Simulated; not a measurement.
# Sn2Ca6H4, r2SCAN: a self-consistent calculation at fixed positions

Program: an electronic-structure code (development build), plane waves with its own PAW datasets. The cell is a slab in vacuum. It was generated, and needn't be a real material.

## Input

Lengths are in Å, energies in eV and positions fractional. Keys for the starting density, mixing and convergence are left out.

```yaml
crystal:
  lattice:
    - [4.94181, 0.0, 0.0]
    - [0.107708, 7.31295, 0.0]
    - [0.0, 0.0, 22.69951256]
  atoms:
    - { symbol: Sn, position: [0.734847, 0.603158, 0.43645233] }
    - { symbol: Sn, position: [0.320939, 0.074943, 0.55040619] }
    - { symbol: Ca, position: [0.817805, 0.830609, 0.62554262] }
    - { symbol: Ca, position: [0.249371, 0.85316, 0.37445738] }
    - { symbol: Ca, position: [0.801897, 0.315317, 0.59377957] }
    - { symbol: Ca, position: [0.303811, 0.359906, 0.40609104] }
    - { symbol: Ca, position: [0.326101, 0.644294, 0.52865041] }
    - { symbol: Ca, position: [0.806456, 0.068648, 0.46575769] }
    - { symbol: H, position: [0.988165, 0.080499, 0.39375148] }
    - { symbol: H, position: [0.591429, 0.545747, 0.60604245] }
    - { symbol: H, position: [0.07388, 0.575964, 0.60519899] }
    - { symbol: H, position: [0.456135, 0.108329, 0.3879551] }
kpoints:
  mp_grid: { grid: [4, 3, 1], shift: [0.5, 0.5, 0.0] }
magnetization:
  spin_polarized: false
scf:
  occupations: { method: fermi_dirac }
  lower_state_search: "off"
hamiltonian:
  pseudopotentials: { kind: paw }
  xc: r2scan
efield:
  axis: 3
  dipole_correction: true
basis:
  ecutwfc: 500
```

## Result

- Free energy: -23075.0596 eV per cell, -1922.9216 eV per atom (its zero depends on the PAW datasets)
- Energy extrapolated to zero smearing: -23075.0485 eV per cell
- Valence electrons: 92
- k-points at the start of the run: 6
- Spin: not polarised

Electrons near each atom are the smooth valence density's integral over a sphere (radii in Å: Sn 1.40, Ca 1.40, H 0.66). The spheres may overlap, only waves up to 11 Å⁻¹ are summed, and the values aren't ionic charges.

| Atom | Electrons |
|---|---|
| Sn 1 | 12.36 |
| Sn 2 | 12.35 |
| Ca 3 | 8.32 |
| Ca 4 | 8.39 |
| Ca 5 | 8.43 |
| Ca 6 | 8.45 |
| Ca 7 | 8.45 |
| Ca 8 | 8.52 |
| H 9 | 0.71 |
| H 10 | 0.69 |
| H 11 | 0.66 |
| H 12 | 0.69 |

Long-wave Fourier components of the smooth valence density, as its integral over the cell times exp(-iG·r), in electrons:

| h k l | d, Å | Re | Im |
|---|---|---|---|
| 0 0 1 | 22.700 | -78.8 | -1.47 |
| 0 0 2 | 11.350 | 45.9 | 2.34 |
| 0 0 3 | 7.566 | -9.06 | -2.21 |
| 0 1 0 | 7.313 | 3.88 | 4.48 |
| 0 1 1 | 6.961 | -0.98 | 0.53 |
| 0 1 -1 | 6.961 | -4.67 | -5.56 |
| 0 1 2 | 6.147 | -2.80 | -7.53 |
| 0 1 -2 | 6.147 | 4.23 | 4.28 |
| 0 0 4 | 5.675 | -16.9 | 1.12 |
| 0 1 3 | 5.258 | 4.95 | 12.5 |
| 0 1 -3 | 5.258 | -4.55 | -4.13 |
| 1 0 0 | 4.941 | -3.77 | 0.71 |
| 1 0 1 | 4.828 | -3.25 | 2.06 |
| 1 0 -1 | 4.828 | 11.8 | -3.03 |

This state isn't known to be the ground state.
